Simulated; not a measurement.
# Ho2Au4, PBE with spin-orbit coupling: a self-consistent calculation at fixed positions

Program: an electronic-structure code (development build), plane waves with its own PAW datasets. The cell matches entry 1510420 of the Crystallography Open Database, at 0.992 times its volume per atom.

## Input

Lengths are in Å, energies in eV and positions fractional. Keys for the starting density, mixing and convergence are left out.

```yaml
crystal:
  lattice:
    - [0.0, 0.0, 8.91796505]
    - [3.66738048, 0.0, 0.0]
    - [0.0, 3.66738048, 0.0]
  atoms:
    - { symbol: Ho, position: [0.0, 0.0, 0.0], spin: 4, spin_axis: [0.0, 0.0, 1.0] }
    - { symbol: Ho, position: [0.5, 0.5, 0.5], spin: 4, spin_axis: [0.0, 0.0, 1.0] }
    - { symbol: Au, position: [0.342, 0.0, 0.0] }
    - { symbol: Au, position: [0.842, 0.5, 0.5] }
    - { symbol: Au, position: [0.158, 0.5, 0.5] }
    - { symbol: Au, position: [0.658, 0.0, 0.0] }
kpoints:
  mp_grid: { grid: [2, 5, 5], shift: [0.0, 0.5, 0.5] }
magnetization:
  noncollinear: true
  spin_orbit: true
scf:
  occupations: { method: fermi_dirac, width: 0.0208 }
hamiltonian:
  pseudopotentials: { kind: paw_fr }
  xc: pbe
basis:
  ecutwfc: 420
```

## Result

- Free energy: -75416.4663 eV per cell, -12569.4111 eV per atom (its zero depends on the PAW datasets)
- Energy extrapolated to zero smearing: -75416.4587 eV per cell
- Valence electrons: 118
- k-points at the start of the run: 12
- Spin: spinor wavefunctions
- Total spin moment of the cell: about (0.0, 0.0, 7.0) μB

Electrons near each atom are the smooth valence density's integral over a sphere (radii in Å: Ho 1.40, Au 1.40). The spheres may overlap, only waves up to 11 Å⁻¹ are summed, and the values aren't ionic charges. The spin moments are the program's own, under a smooth weight round each atom that overlaps its neighbours', so an atom can show some of a neighbour's spin and they needn't add up to the total.

| Atom | Electrons | Spin moment (x, y, z), μB |
|---|---|---|
| Ho 1 | 18.97 | 0.00, 0.00, 3.36 |
| Ho 2 | 18.97 | 0.00, 0.00, 3.36 |
| Au 3 | 17.91 | 0.00, 0.00, 0.00 |
| Au 4 | 17.91 | 0.00, 0.00, 0.00 |
| Au 5 | 17.91 | 0.00, 0.00, 0.00 |
| Au 6 | 17.91 | 0.00, 0.00, 0.00 |

Long-wave Fourier components of the smooth valence density, as its integral over the cell times exp(-iG·r), in electrons:

| h k l | d, Å | Re | Im |
|---|---|---|---|
| 2 0 0 | 4.459 | 9.06 | 0.00 |
| 1 0 1 | 3.392 | 0.89 | 0.00 |
| 1 0 -1 | 3.392 | 0.89 | 0.00 |
| 1 1 0 | 3.392 | 0.89 | 0.00 |
| 1 -1 0 | 3.392 | 0.89 | 0.00 |
| 0 1 1 | 2.593 | 64.5 | 0.00 |
| 0 1 -1 | 2.593 | 64.5 | 0.00 |
| 3 0 1 | 2.309 | 56.2 | 0.00 |
| 3 0 -1 | 2.309 | 56.2 | 0.00 |
| 3 1 0 | 2.309 | 56.2 | 0.00 |
| 3 -1 0 | 2.309 | 56.2 | 0.00 |
| 2 1 1 | 2.242 | 7.80 | 0.00 |
| 2 1 -1 | 2.242 | 7.80 | 0.00 |
| 2 -1 1 | 2.242 | 7.80 | 0.00 |

This state isn't known to be the ground state. An open f shell has many self-consistent states, and a run often ends in a higher one.
